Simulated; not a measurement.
# Ir4Y2, a composed functional +U: a self-consistent calculation at fixed positions

Program: an electronic-structure code (development build), plane waves with its own PAW datasets. The cell is a known structure type with other elements put in, then strained and with its atoms displaced. It was generated, and needn't be a real material.

## Input

Lengths are in Å, energies in eV and positions fractional. Keys for the starting density, mixing and convergence are left out.

```yaml
crystal:
  lattice:
    - [-2.149061, 3.473, 3.706842]
    - [4.362359, -0.013931, 0.051038]
    - [2.126777, 3.470694, -3.717812]
  atoms:
    - { symbol: Ir, position: [0.220275, 0.166364, 0.889721] }
    - { symbol: Ir, position: [0.604726, 0.157, 0.285647] }
    - { symbol: Ir, position: [0.797618, 0.847568, 0.10933] }
    - { symbol: Ir, position: [0.383133, 0.829266, 0.715719] }
    - { symbol: "Y", position: [0.789242, 0.537699, 0.708873] }
    - { symbol: "Y", position: [0.194036, 0.462918, 0.292878] }
kpoints:
  mp_grid: { grid: [4, 5, 4], shift: [0.5, 0.0, 0.0] }
magnetization:
  spin_polarized: false
scf:
  occupations: { method: fermi_dirac }
  lower_state_search: "off"
hamiltonian:
  pseudopotentials: { kind: paw }
  xc:
    exchange: { pbe: { weight: 1.0, kappa: 0.537, mu: 0.2672 } }
    correlation: lyp
  hubbard:
    projectors: all-electron-ortho-atomic
    sites: [{ species: Ir, l: d, u: 3.82, j: 0.98 }]
basis:
  ecutwfc: 420
```

## Result

- Free energy: -55631.6833 eV per cell, -9271.9472 eV per atom (its zero depends on the PAW datasets)
- Energy extrapolated to zero smearing: -55631.5862 eV per cell
- Valence electrons: 90
- k-points at the start of the run: 40
- Spin: not polarised

Electrons near each atom are the smooth valence density's integral over a sphere (radii in Å: Ir 1.40, Y 1.40). The spheres may overlap, only waves up to 11 Å⁻¹ are summed, and the values aren't ionic charges.

| Atom | Electrons |
|---|---|
| Ir 1 | 16.26 |
| Ir 2 | 16.19 |
| Ir 3 | 16.21 |
| Ir 4 | 16.23 |
| Y 5 | 8.94 |
| Y 6 | 8.95 |

Eigenvalues of the Hubbard occupation matrices (for one spin):

- Ir 1 5d: 0.77 0.77 0.78 0.86 0.87
- Ir 2 5d: 0.75 0.78 0.79 0.86 0.88
- Ir 3 5d: 0.76 0.77 0.78 0.86 0.88
- Ir 4 5d: 0.77 0.77 0.78 0.86 0.87

Long-wave Fourier components of the smooth valence density, as its integral over the cell times exp(-iG·r), in electrons:

| h k l | d, Å | Re | Im |
|---|---|---|---|
| 0 0 1 | 5.095 | 11.3 | 0.10 |
| 1 0 0 | 5.079 | -9.96 | -0.93 |
| 0 1 0 | 3.806 | 12.6 | 0.01 |
| 1 0 -1 | 3.737 | -10.2 | 0.81 |
| 1 -1 -1 | 3.729 | 12.9 | -0.95 |
| 1 -1 0 | 3.704 | -0.79 | -0.22 |
| 0 1 1 | 3.683 | 0.44 | -1.80 |
| 1 0 1 | 3.472 | 24.1 | -0.94 |
| 0 1 -1 | 2.659 | 14.9 | 0.72 |
| 1 1 0 | 2.647 | -13.8 | 1.19 |
| 2 -1 -1 | 2.603 | -14.6 | 0.39 |
| 1 -1 -2 | 2.600 | 14.8 | 0.41 |
| 1 -1 1 | 2.574 | 22.3 | 0.29 |
| 1 1 1 | 2.556 | 22.6 | 1.68 |

This state isn't known to be the ground state.
